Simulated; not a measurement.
# TmSn3, PBE: a self-consistent calculation at fixed positions

Program: an electronic-structure code (development build), plane waves with its own PAW datasets. The cell is a known structure type with other elements put in, then strained and with its atoms displaced. It was generated, and needn't be a real material.

## Input

Lengths are in Å, energies in eV and positions fractional. Keys for the starting density, mixing and convergence are left out.

```yaml
crystal:
  lattice:
    - [4.722826, 0.163147, 0.053252]
    - [0.163147, 4.77142, -0.057918]
    - [0.053252, -0.057918, 4.472702]
  atoms:
    - { symbol: Tm, position: [0.010288, 0.026572, 0.045026] }
    - { symbol: Sn, position: [0.013231, 0.50321, 0.512331] }
    - { symbol: Sn, position: [0.530867, 0.953127, 0.424372] }
    - { symbol: Sn, position: [0.474652, 0.442587, 0.017786] }
kpoints:
  mp_grid: { grid: [4, 4, 4], shift: [0.5, 0.0, 0.0] }
magnetization:
  spin_polarized: false
scf:
  occupations: { method: fermi_dirac }
  lower_state_search: "off"
hamiltonian:
  pseudopotentials: { kind: paw }
  xc: pbe
basis:
  ecutwfc: 420
```

## Result

- Free energy: -30985.0892 eV per cell, -7746.2723 eV per atom (its zero depends on the PAW datasets)
- Energy extrapolated to zero smearing: -30984.9293 eV per cell
- Valence electrons: 65
- k-points at the start of the run: 32
- Spin: not polarised

Electrons near each atom are the smooth valence density's integral over a sphere (radii in Å: Tm 1.40, Sn 1.40). The spheres may overlap, only waves up to 11 Å⁻¹ are summed, and the values aren't ionic charges.

| Atom | Electrons |
|---|---|
| Tm 1 | 21.00 |
| Sn 2 | 12.24 |
| Sn 3 | 12.32 |
| Sn 4 | 12.28 |

Long-wave Fourier components of the smooth valence density, as its integral over the cell times exp(-iG·r), in electrons:

| h k l | d, Å | Re | Im |
|---|---|---|---|
| 0 1 0 | 4.762 | 8.30 | -3.71 |
| 1 0 0 | 4.713 | 8.58 | -1.77 |
| 0 0 1 | 4.471 | 8.63 | -10.5 |
| 1 1 0 | 3.472 | 6.30 | 0.62 |
| 0 1 -1 | 3.303 | 8.74 | 0.03 |
| 1 0 1 | 3.284 | 6.55 | -2.26 |
| 1 -1 0 | 3.240 | 8.48 | 4.59 |
| 0 1 1 | 3.217 | 8.70 | -16.2 |
| 1 0 -1 | 3.205 | 5.76 | -4.00 |
| 1 1 -1 | 2.744 | 35.4 | 2.25 |
| 1 1 1 | 2.741 | 33.5 | -1.67 |
| 1 -1 1 | 2.668 | 35.9 | -6.00 |
| 1 -1 -1 | 2.581 | 31.3 | -0.90 |
| 0 2 0 | 2.381 | 29.4 | 3.17 |

This state isn't known to be the ground state.
